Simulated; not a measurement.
# F6ZrV, PBEsol +U: a self-consistent calculation at fixed positions

Program: an electronic-structure code (development build), plane waves with its own PAW datasets. The cell matches entry 1532182 of the Crystallography Open Database, at 1.044 times its volume per atom.

## Input

Lengths are in Å, energies in eV and positions fractional. Keys for the starting density, mixing and convergence are left out.

```yaml
crystal:
  lattice:
    - [0.0, 4.119095, 4.119095]
    - [4.119095, 0.0, 4.119095]
    - [4.119095, 4.119095, 0.0]
  atoms:
    - { symbol: F, position: [0.24575, 0.75425, 0.24575] }
    - { symbol: F, position: [0.24575, 0.75425, 0.75425] }
    - { symbol: F, position: [0.75425, 0.24575, 0.75425] }
    - { symbol: F, position: [0.75425, 0.24575, 0.24575] }
    - { symbol: F, position: [0.24575, 0.24575, 0.75425] }
    - { symbol: F, position: [0.75425, 0.75425, 0.24575] }
    - { symbol: Zr, position: [0.0, 0.0, 0.0] }
    - { symbol: V, position: [0.5, 0.5, 0.5] }
kpoints:
  mp_grid: { grid: [4, 4, 4], shift: [0.0, 0.0, 0.0] }
magnetization:
  spin_polarized: true
scf:
  occupations: { method: fermi_dirac }
hamiltonian:
  pseudopotentials: { kind: paw }
  xc: pbesol
  hubbard:
    projectors: all-electron-ortho-atomic
    sites: [{ species: V, l: d, u_eff: 1.53 }, { species: F, l: p, u_eff: 0.0 }]
    v: [{ species: [V, F], l: [d, p], v: 0.21, r_cut: 2.513 }]
basis:
  ecutwfc: 420
```

## Result

- Free energy: -11825.4052 eV per cell, -1478.1757 eV per atom (its zero depends on the PAW datasets)
- Energy extrapolated to zero smearing: -11825.4052 eV per cell
- Valence electrons: 67
- k-points at the start of the run: 8
- Spin: collinear
- Total spin moment of the cell: about 3.0 μB

Electrons near each atom are the smooth valence density's integral over a sphere (radii in Å: F 0.96, Zr 1.40, V 1.40). The spheres may overlap, only waves up to 11 Å⁻¹ are summed, and the values aren't ionic charges. The spin moments are the program's own, from other spheres that don't overlap.

| Atom | Electrons | Spin moment, μB |
|---|---|---|
| F 1 | 6.73 | 0.00 |
| F 2 | 6.73 | 0.00 |
| F 3 | 6.73 | 0.00 |
| F 4 | 6.73 | 0.00 |
| F 5 | 6.73 | 0.00 |
| F 6 | 6.73 | 0.00 |
| Zr 7 | 10.42 | 0.03 |
| V 8 | 12.11 | 2.23 |

Long-wave Fourier components of the smooth valence density, as its integral over the cell times exp(-iG·r), in electrons:

| h k l | d, Å | Re | Im |
|---|---|---|---|
| 0 0 1 | 4.756 | -1.04 | 0.00 |
| 0 1 0 | 4.756 | -1.04 | 0.00 |
| 1 0 0 | 4.756 | -1.04 | 0.00 |
| 1 1 1 | 4.756 | -1.04 | 0.00 |
| 0 1 1 | 4.119 | 29.9 | 0.00 |
| 1 0 1 | 4.119 | 29.9 | 0.00 |
| 1 1 0 | 4.119 | 29.9 | 0.00 |
| 0 1 -1 | 2.913 | 3.01 | 0.00 |
| 1 0 -1 | 2.913 | 3.01 | 0.00 |
| 1 1 2 | 2.913 | 3.01 | 0.00 |
| 1 2 1 | 2.913 | 3.01 | 0.00 |
| 1 -1 0 | 2.913 | 3.01 | 0.00 |
| 2 1 1 | 2.913 | 3.01 | 0.00 |
| 0 1 2 | 2.484 | -2.90 | 0.00 |

This state isn't known to be the ground state.
